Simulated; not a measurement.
# Os4Th2, r2SCANh: a self-consistent calculation at fixed positions

Program: an electronic-structure code (development build), plane waves with its own PAW datasets. The cell matches entry 1523003 of the Crystallography Open Database, at 0.998 times its volume per atom.

## Input

Lengths are in Å, energies in eV and positions fractional. Keys for the starting density, mixing and convergence are left out.

```yaml
crystal:
  lattice:
    - [0.0, 3.854489, 3.854489]
    - [3.854489, 0.0, 3.854489]
    - [3.854489, 3.854489, 0.0]
  atoms:
    - { symbol: Os, position: [0.625, 0.625, 0.625] }
    - { symbol: Os, position: [0.125, 0.625, 0.625] }
    - { symbol: Os, position: [0.625, 0.625, 0.125] }
    - { symbol: Os, position: [0.625, 0.125, 0.625] }
    - { symbol: Th, position: [0.0, 0.0, 0.0] }
    - { symbol: Th, position: [0.25, 0.25, 0.25] }
kpoints:
  mp_grid: { grid: [2, 2, 2], shift: [0, 0, 0] }
magnetization:
  spin_polarized: false
scf:
  occupations: { method: gaussian, width: 0.0225 }
hamiltonian:
  pseudopotentials: { kind: paw }
  xc: r2scanh
basis:
  ecutwfc: 500
```

## Result

The hybrid ran on the mesh above. Its free energy and density were then corrected to a 4×4×4 mesh, by adding the change that an r2SCAN run showed between the two meshes.

- Free energy: -72071.6299 eV per cell, -12011.9383 eV per atom (its zero depends on the PAW datasets)
- Valence electrons: 88
- k-points at the start of the run: 3
- Spin: not polarised

Electrons near each atom are the smooth valence density's integral over a sphere (radii in Å: Os 1.40, Th 1.40). The spheres may overlap, only waves up to 11 Å⁻¹ are summed, and the values aren't ionic charges.

| Atom | Electrons |
|---|---|
| Os 1 | 14.98 |
| Os 2 | 14.98 |
| Os 3 | 14.98 |
| Os 4 | 14.98 |
| Th 5 | 8.67 |
| Th 6 | 8.67 |

Long-wave Fourier components of the smooth valence density, as its integral over the cell times exp(-iG·r), in electrons:

| h k l | d, Å | Re | Im |
|---|---|---|---|
| 0 1 0 | 4.451 | -10.4 | 10.4 |
| 1 0 0 | 4.451 | -10.4 | 10.4 |
| 0 0 1 | 4.451 | -10.4 | 10.4 |
| 1 1 1 | 4.451 | -10.4 | -10.4 |
| 0 1 -1 | 2.725 | 5.88 | 0.00 |
| 1 0 -1 | 2.725 | 5.88 | 0.00 |
| 1 2 1 | 2.725 | 5.88 | 0.00 |
| 1 -1 0 | 2.725 | 5.88 | 0.00 |
| 2 1 1 | 2.725 | 5.88 | 0.00 |
| 1 1 2 | 2.725 | 5.88 | 0.00 |
| 0 2 1 | 2.324 | 11.2 | 11.2 |
| 1 1 -1 | 2.324 | 11.2 | -11.2 |
| 1 2 0 | 2.324 | 11.2 | 11.2 |
| 1 -1 1 | 2.324 | 11.2 | -11.2 |

This state isn't known to be the ground state.
